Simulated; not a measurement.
# Co2Br4, PBE +U with spin-orbit coupling: a self-consistent calculation at fixed positions

Program: an electronic-structure code (development build), plane waves with its own PAW datasets. The cell is a known structure type with other elements put in, at an estimated volume. It was generated, and needn't be a real material.

## Input

Lengths are in Å, energies in eV and positions fractional. Keys for the starting density, mixing and convergence are left out.

```yaml
crystal:
  lattice:
    - [6.15905, 0.0, 0.0]
    - [0.0, 6.15905, 0.0]
    - [0.0, 0.0, 4.252632]
  atoms:
    - { symbol: Co, position: [0.0, 0.0, 0.0], spin: 3, spin_axis: [0.44721, 0.0, 0.89443] }
    - { symbol: Co, position: [0.5, 0.5, 0.5], spin: 3, spin_axis: [0.44721, 0.0, -0.89443] }
    - { symbol: Br, position: [0.3053, 0.3053, 0.0] }
    - { symbol: Br, position: [0.1947, 0.8053, 0.5] }
    - { symbol: Br, position: [0.6947, 0.6947, 0.0] }
    - { symbol: Br, position: [0.8053, 0.1947, 0.5] }
kpoints:
  mp_grid: { grid: [3, 3, 4], shift: [0.5, 0.5, 0.0] }
magnetization:
  noncollinear: true
  spin_orbit: true
scf:
  occupations: { method: fermi_dirac, width: 0.0225 }
hamiltonian:
  pseudopotentials: { kind: paw_fr }
  xc: pbe
  hubbard:
    projectors: all-electron-ortho-atomic
    sites: [{ species: Co, l: d, u_eff: 6.17 }]
basis:
  ecutwfc: 420
```

## Result

- Free energy: -21385.9279 eV per cell, -3564.3213 eV per atom (its zero depends on the PAW datasets)
- Energy extrapolated to zero smearing: -21385.9279 eV per cell
- Valence electrons: 62
- k-points at the start of the run: 14
- Spin: spinor wavefunctions
- Total spin moment of the cell: about (0.0, 0.0, 0.0) μB

Electrons near each atom are the smooth valence density's integral over a sphere (radii in Å: Co 1.39, Br 1.40). The spheres may overlap, only waves up to 11 Å⁻¹ are summed, and the values aren't ionic charges. The spin moments are the program's own, under a smooth weight round each atom that overlaps its neighbours', so an atom can show some of a neighbour's spin and they needn't add up to the total.

| Atom | Electrons | Spin moment (x, y, z), μB |
|---|---|---|
| Co 1 | 15.77 | 0.01, 0.07, 2.61 |
| Co 2 | 15.77 | 0.01, -0.07, -2.61 |
| Br 3 | 6.08 | 0.00, 0.00, -0.01 |
| Br 4 | 6.08 | 0.00, 0.00, 0.01 |
| Br 5 | 6.08 | 0.00, 0.00, -0.01 |
| Br 6 | 6.08 | 0.00, 0.00, 0.01 |

Eigenvalues of the Hubbard occupation matrices (spin and orbital together):

- Co 1 3d: 0.02 0.10 0.11 1.00 1.00 1.00 1.00 1.00 1.00 1.00
- Co 2 3d: 0.02 0.10 0.11 1.00 1.00 1.00 1.00 1.00 1.00 1.00

Long-wave Fourier components of the smooth valence density, as the integral over the cell of the density times exp(-iG·r), in electrons:

| h k l | d, Å | Re | Im |
|---|---|---|---|
| 1 1 0 | 4.355 | 30.4 | 0.00 |
| 1 -1 0 | 4.355 | 30.4 | 0.00 |
| 0 1 1 | 3.499 | 21.4 | 0.00 |
| 0 1 -1 | 3.499 | 21.4 | 0.00 |
| 1 0 1 | 3.499 | 21.4 | 0.00 |
| 1 0 -1 | 3.499 | 21.4 | 0.00 |
| 0 2 0 | 3.079 | 15.9 | 0.00 |
| 2 0 0 | 3.079 | 15.9 | 0.00 |
| 1 1 1 | 3.043 | -10.4 | 0.00 |
| 1 1 -1 | 3.043 | -10.4 | 0.00 |
| 1 -1 1 | 3.043 | 10.4 | 0.00 |
| 1 -1 -1 | 3.043 | 10.4 | 0.00 |
| 1 2 0 | 2.754 | 5.77 | 0.00 |
| 1 -2 0 | 2.754 | -5.77 | 0.00 |

This state isn't known to be the ground state.
